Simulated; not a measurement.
# CsHGa2Pt2Mn2, r2SCAN: a self-consistent calculation at fixed positions

Program: an electronic-structure code (development build), plane waves with its own PAW datasets. The cell is a stack of two films. It was generated, and needn't be a real material.

## Input

Lengths are in Å, energies in eV and positions fractional. Keys for the starting density, mixing and convergence are left out.

```yaml
crystal:
  lattice:
    - [4.473136, 0.029691, -0.014889]
    - [-2.26228, -3.941618, -0.008079]
    - [-0.033259, 0.040041, 9.951345]
  atoms:
    - { symbol: Cs, position: [0.505319, 0.278313, 0.121061] }
    - { symbol: H, position: [0.156619, 0.590148, 0.285829] }
    - { symbol: Ga, position: [0.665718, 0.572618, 0.805591] }
    - { symbol: Ga, position: [0.38491, 0.969298, 0.484769] }
    - { symbol: Pt, position: [0.686293, 0.677676, 0.481049] }
    - { symbol: Pt, position: [0.461326, 0.950666, 0.771289] }
    - { symbol: Mn, position: [0.934879, 0.291418, 0.91092] }
    - { symbol: Mn, position: [0.001959, 0.281545, 0.613928] }
kpoints:
  mp_grid: { grid: [5, 5, 2], shift: [0.0, 0.5, 0.0] }
magnetization:
  spin_polarized: false
scf:
  occupations: { method: fermi_dirac }
  lower_state_search: "off"
hamiltonian:
  pseudopotentials: { kind: paw }
  xc: r2scan
basis:
  ecutwfc: 500
```

## Result

- Free energy: -46156.7870 eV per cell, -5769.5984 eV per atom (its zero depends on the PAW datasets)
- Energy extrapolated to zero smearing: -46156.5656 eV per cell
- Valence electrons: 102
- k-points at the start of the run: 26
- Spin: not polarised

Electrons near each atom are the smooth valence density's integral over a sphere (radii in Å: Cs 1.40, H 0.66, Ga 1.40, Pt 1.40, Mn 1.40). The spheres may overlap, only waves up to 11 Å⁻¹ are summed, and the values aren't ionic charges.

| Atom | Electrons |
|---|---|
| Cs 1 | 6.71 |
| H 2 | 0.53 |
| Ga 3 | 12.22 |
| Ga 4 | 12.07 |
| Pt 5 | 16.92 |
| Pt 6 | 17.12 |
| Mn 7 | 14.40 |
| Mn 8 | 14.07 |

Long-wave Fourier components of the smooth valence density, as its integral over the cell times exp(-iG·r), in electrons:

| h k l | d, Å | Re | Im |
|---|---|---|---|
| 0 0 1 | 9.951 | -16.0 | 36.1 |
| 0 0 2 | 4.976 | 9.33 | 10.4 |
| 0 1 0 | 3.926 | 0.72 | -4.62 |
| 1 -1 0 | 3.909 | -10.1 | 6.21 |
| 1 0 0 | 3.865 | -12.0 | 15.2 |
| 0 1 -1 | 3.662 | -11.4 | -16.6 |
| 0 1 1 | 3.642 | -2.26 | -13.7 |
| 1 -1 -1 | 3.641 | 4.07 | 10.2 |
| 1 -1 1 | 3.636 | -17.8 | -10.5 |
| 1 0 -1 | 3.615 | 13.5 | 1.85 |
| 1 0 1 | 3.591 | -1.16 | 1.65 |
| 0 0 3 | 3.317 | -30.3 | -4.23 |
| 0 1 -2 | 3.094 | 9.77 | 0.89 |
| 1 -1 -2 | 3.077 | 1.76 | 4.15 |

This state isn't known to be the ground state.
